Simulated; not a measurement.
# Fe2O2Cl2, r2SCAN +U: a self-consistent calculation at fixed positions

Program: an electronic-structure code (development build), plane waves with its own PAW datasets. The cell is strained, with displaced atoms. It was generated, and needn't be a real material.

## Input

Lengths are in Å, energies in eV and positions fractional. Keys for the starting density, mixing and convergence are left out.

```yaml
crystal:
  lattice:
    - [3.853299, 0.007526, -0.009203]
    - [0.006623, 3.380289, -0.007484]
    - [-0.018774, -0.017349, 7.862365]
  atoms:
    - { symbol: Fe, position: [0.012846, 0.510745, 0.089301], spin: 4.0 }
    - { symbol: Fe, position: [0.501456, 0.016235, 0.896981], spin: 4.0 }
    - { symbol: O, position: [0.989097, 0.996627, 0.92064] }
    - { symbol: O, position: [0.501129, 0.504486, 0.08834] }
    - { symbol: Cl, position: [0.012228, 0.016067, 0.313271] }
    - { symbol: Cl, position: [0.491518, 0.506039, 0.699055] }
kpoints:
  mp_grid: { grid: [5, 5, 3], shift: [0.0, 0.0, 0.5] }
magnetization:
  spin_polarized: true
scf:
  occupations: { method: cold, width: 0.0716 }
hamiltonian:
  pseudopotentials: { kind: paw }
  xc: r2scan
  hubbard:
    projectors: all-electron-ortho-atomic
    sites: [{ species: Fe, l: d, u_eff: 6.11 }]
    double_counting: amf
basis:
  ecutwfc: 500
```

## Result

- Free energy: -12284.8469 eV per cell, -2047.4745 eV per atom (its zero depends on the PAW datasets)
- Energy extrapolated to zero smearing: -12284.8477 eV per cell
- Valence electrons: 58
- k-points at the start of the run: 38
- Spin: collinear
- Total spin moment of the cell: about 2.0 μB

Electrons near each atom are the smooth valence density's integral over a sphere (radii in Å: Fe 1.40, O 0.95, Cl 1.28). The spheres may overlap, only waves up to 11 Å⁻¹ are summed, and the values aren't ionic charges. The spin moments are the program's own, from other spheres that don't overlap.

| Atom | Electrons | Spin moment, μB |
|---|---|---|
| Fe 1 | 15.66 | 0.40 |
| Fe 2 | 15.67 | 0.58 |
| O 3 | 5.74 | 0.19 |
| O 4 | 5.69 | 0.32 |
| Cl 5 | 6.18 | 0.17 |
| Cl 6 | 6.28 | 0.10 |

Long-wave Fourier components of the smooth valence density, as its integral over the cell times exp(-iG·r), in electrons:

| h k l | d, Å | Re | Im |
|---|---|---|---|
| 0 0 1 | 7.862 | 30.0 | 0.91 |
| 0 0 2 | 3.931 | 6.83 | 1.07 |
| 1 0 0 | 3.853 | 0.00 | -1.10 |
| 1 0 -1 | 3.467 | 1.25 | 16.2 |
| 1 0 1 | 3.454 | -0.37 | -16.6 |
| 0 1 0 | 3.380 | -0.08 | -0.43 |
| 0 1 -1 | 3.110 | -1.39 | -10.5 |
| 0 1 1 | 3.100 | -0.09 | 10.5 |
| 1 0 -2 | 2.758 | 3.51 | 8.82 |
| 1 0 2 | 2.745 | 1.46 | -8.55 |
| 0 0 3 | 2.621 | -0.18 | -1.21 |
| 0 1 -2 | 2.569 | -2.88 | -29.0 |
| 0 1 2 | 2.558 | 0.93 | 29.4 |
| 1 1 0 | 2.546 | -6.86 | 2.43 |

This state isn't known to be the ground state.
